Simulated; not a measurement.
# PdTe2, PBE: a self-consistent calculation at fixed positions

Program: an electronic-structure code (development build), plane waves with its own PAW datasets. The cell is disordered. It was generated, and needn't be a real material.

## Input

Lengths are in Å, energies in eV and positions fractional. Keys for the starting density, mixing and convergence are left out.

```yaml
crystal:
  lattice:
    - [5.087876, 0.403191, 0.062954]
    - [-0.035402, 4.213018, 0.540314]
    - [-0.286353, 0.169649, 3.65035]
  atoms:
    - { symbol: Pd, position: [0.526503, 0.967344, 0.646696] }
    - { symbol: Te, position: [0.739784, 0.394405, 0.106627] }
    - { symbol: Te, position: [0.114015, 0.842086, 0.139109] }
kpoints:
  mp_grid: { grid: [4, 4, 5], shift: [0.5, 0.5, 0.0] }
magnetization:
  spin_polarized: false
scf:
  occupations: { method: fermi_dirac }
  lower_state_search: "off"
hamiltonian:
  pseudopotentials: { kind: paw }
  xc: pbe
basis:
  ecutwfc: 420
```

## Result

- Free energy: -20932.3721 eV per cell, -6977.4574 eV per atom (its zero depends on the PAW datasets)
- Energy extrapolated to zero smearing: -20932.3362 eV per cell
- Valence electrons: 50
- k-points at the start of the run: 40
- Spin: not polarised

Electrons near each atom are the smooth valence density's integral over a sphere (radii in Å: Pd 1.40, Te 1.40). The spheres may overlap, only waves up to 11 Å⁻¹ are summed, and the values aren't ionic charges.

| Atom | Electrons |
|---|---|
| Pd 1 | 17.19 |
| Te 2 | 14.07 |
| Te 3 | 14.04 |

Long-wave Fourier components of the smooth valence density, as its integral over the cell times exp(-iG·r), in electrons:

| h k l | d, Å | Re | Im |
|---|---|---|---|
| 1 0 0 | 5.077 | -6.22 | 6.91 |
| 0 1 0 | 4.169 | 11.1 | 5.49 |
| 0 0 1 | 3.600 | 7.28 | -4.33 |
| 1 1 0 | 3.363 | 4.05 | -5.35 |
| 1 -1 0 | 3.097 | -17.9 | -13.1 |
| 1 0 -1 | 3.047 | 11.6 | 16.6 |
| 0 1 1 | 3.002 | -8.85 | 8.82 |
| 1 0 1 | 2.837 | 10.1 | -11.4 |
| 1 -1 -1 | 2.587 | 14.7 | -8.79 |
| 1 1 1 | 2.581 | 13.6 | -20.5 |
| 2 0 0 | 2.538 | 2.70 | -12.2 |
| 0 1 -1 | 2.512 | -8.36 | -9.05 |
| 1 1 -1 | 2.350 | 15.4 | 12.9 |
| 2 1 0 | 2.253 | 19.9 | 0.87 |

This state isn't known to be the ground state.
